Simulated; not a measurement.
# Mg3Te3Sm3, PBE: a self-consistent calculation at fixed positions

Program: an electronic-structure code (development build), plane waves with its own PAW datasets. The cell is a known structure type with other elements put in, at an estimated volume. It was generated, and needn't be a real material.

## Input

Lengths are in Å, energies in eV and positions fractional. Keys for the starting density, mixing and convergence are left out.

```yaml
crystal:
  lattice:
    - [4.028123, 6.976914, 0.0]
    - [-4.028123, 6.976914, 0.0]
    - [0.0, 0.0, 4.396263]
  atoms:
    - { symbol: Mg, position: [0.754, 0.246, 0.5] }
    - { symbol: Mg, position: [0.246, 0.0, 0.5] }
    - { symbol: Mg, position: [0.0, 0.754, 0.5] }
    - { symbol: Te, position: [0.0, 0.0, 0.0] }
    - { symbol: Te, position: [0.3333, 0.3334, 0.5] }
    - { symbol: Te, position: [0.6667, 0.6666, 0.5] }
    - { symbol: Sm, position: [0.4125, 0.5875, 0.0] }
    - { symbol: Sm, position: [0.5875, 0.0, 0.0] }
    - { symbol: Sm, position: [0.0, 0.4125, 0.0] }
kpoints:
  mp_grid: { grid: [3, 3, 4], shift: [0.0, 0.0, 0.0] }
magnetization:
  spin_polarized: false
scf:
  occupations: { method: fermi_dirac }
  lower_state_search: "off"
hamiltonian:
  pseudopotentials: { kind: paw }
  xc: pbe
basis:
  ecutwfc: 420
```

## Result

- Free energy: -51437.4067 eV per cell, -5715.2674 eV per atom (its zero depends on the PAW datasets)
- Energy extrapolated to zero smearing: -51436.1154 eV per cell
- Valence electrons: 126
- k-points at the start of the run: 12
- Spin: not polarised

Electrons near each atom are the smooth valence density's integral over a sphere (radii in Å: Mg 1.40, Te 1.40, Sm 1.40). The spheres may overlap, only waves up to 11 Å⁻¹ are summed, and the values aren't ionic charges.

| Atom | Electrons |
|---|---|
| Mg 1 | 8.88 |
| Mg 2 | 8.88 |
| Mg 3 | 8.88 |
| Te 4 | 14.16 |
| Te 5 | 14.19 |
| Te 6 | 14.19 |
| Sm 7 | 13.70 |
| Sm 8 | 13.70 |
| Sm 9 | 13.70 |

Long-wave Fourier components of the smooth valence density, as its integral over the cell times exp(-iG·r), in electrons:

| h k l | d, Å | Re | Im |
|---|---|---|---|
| 1 0 0 | 6.977 | -0.20 | 0.00 |
| 1 1 0 | 6.977 | -0.20 | 0.00 |
| 0 1 0 | 6.977 | -0.21 | 0.00 |
| 0 0 1 | 4.396 | -2.13 | 0.00 |
| 2 1 0 | 4.028 | 13.5 | -5.79 |
| 1 2 0 | 4.028 | 13.5 | 5.79 |
| 1 -1 0 | 4.028 | 13.5 | 5.79 |
| 1 0 1 | 3.719 | 6.68 | 0.00 |
| 1 0 -1 | 3.719 | 6.68 | 0.00 |
| 1 1 1 | 3.719 | 6.68 | 0.00 |
| 1 1 -1 | 3.719 | 6.68 | 0.00 |
| 0 1 1 | 3.719 | 6.70 | 0.00 |
| 0 1 -1 | 3.719 | 6.70 | 0.00 |
| 2 0 0 | 3.489 | 11.3 | 0.00 |

This state isn't known to be the ground state.
